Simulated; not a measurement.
# F5ClKTl2Mo, a composed functional: a self-consistent calculation at fixed positions

Program: an electronic-structure code (development build), plane waves with its own PAW datasets. The cell is a crystal's, with a point defect. It was generated, and needn't be a real material.

## Input

Lengths are in Å, energies in eV and positions fractional. Keys for the starting density, mixing and convergence are left out.

```yaml
crystal:
  lattice:
    - [-0.00855, 4.742491, 4.858606]
    - [4.883654, 0.049361, 4.800695]
    - [4.813502, 4.614428, 0.119513]
  atoms:
    - { symbol: F, position: [0.812913, 0.206063, 0.1896] }
    - { symbol: F, position: [0.223687, 0.74615, 0.275917] }
    - { symbol: Cl, position: [0.223025, 0.771318, 0.756653] }
    - { symbol: F, position: [0.752245, 0.210089, 0.805274] }
    - { symbol: F, position: [0.243062, 0.265738, 0.719544] }
    - { symbol: F, position: [0.745378, 0.805988, 0.231724] }
    - { symbol: K, position: [0.52383, 0.485041, 0.521548] }
    - { symbol: Tl, position: [0.22006, 0.272652, 0.290429] }
    - { symbol: Tl, position: [0.720863, 0.763441, 0.72948] }
    - { symbol: Mo, position: [0.995517, 0.993993, 0.024824] }
kpoints:
  mp_grid: { grid: [2, 2, 2], shift: [0, 0, 0] }
magnetization:
  spin_polarized: false
scf:
  occupations: { method: gaussian, width: 0.0131 }
hamiltonian:
  pseudopotentials: { kind: paw }
  xc:
    exchange: hjs_pbesol
    correlation: pbesol
    exx: { coeff: 0.255, omega: 0.247 }
basis:
  ecutwfc: 420
```

## Result

The hybrid ran on the mesh above. Its free energy and density were then corrected to a 3×4×4 mesh, by adding the change that a PBEsol run showed between the two meshes.

- Free energy: -34198.2344 eV per cell, -3419.8234 eV per atom (its zero depends on the PAW datasets)
- Valence electrons: 91
- k-points at the start of the run: 8
- Spin: not polarised

Electrons near each atom are the smooth valence density's integral over a sphere (radii in Å: F 0.96, Cl 1.28, K 1.40, Tl 1.40, Mo 1.40). The spheres may overlap, only waves up to 11 Å⁻¹ are summed, and the values aren't ionic charges.

| Atom | Electrons |
|---|---|
| F 1 | 6.78 |
| F 2 | 6.68 |
| Cl 3 | 6.31 |
| F 4 | 6.71 |
| F 5 | 6.67 |
| F 6 | 6.70 |
| K 7 | 7.97 |
| Tl 8 | 11.06 |
| Tl 9 | 11.05 |
| Mo 10 | 12.64 |

Long-wave Fourier components of the smooth valence density, as its integral over the cell times exp(-iG·r), in electrons:

| h k l | d, Å | Re | Im |
|---|---|---|---|
| 1 0 0 | 5.569 | 8.88 | 1.74 |
| 1 1 1 | 5.554 | 13.5 | -0.30 |
| 0 1 0 | 5.474 | 9.06 | -0.99 |
| 0 0 1 | 5.369 | 3.28 | -1.20 |
| 0 1 1 | 4.852 | 14.2 | -3.63 |
| 1 1 0 | 4.767 | 9.70 | 3.52 |
| 1 0 1 | 4.651 | 10.0 | -0.24 |
| 1 2 1 | 3.423 | 21.0 | -0.87 |
| 2 1 1 | 3.394 | 15.2 | 0.02 |
| 1 -1 0 | 3.386 | 20.1 | 9.24 |
| 1 0 -1 | 3.378 | 19.8 | 13.5 |
| 1 1 2 | 3.329 | 19.0 | -3.01 |
| 0 1 -1 | 3.268 | 16.6 | 1.02 |
| 0 2 1 | 2.924 | 4.79 | -2.70 |

This state isn't known to be the ground state.
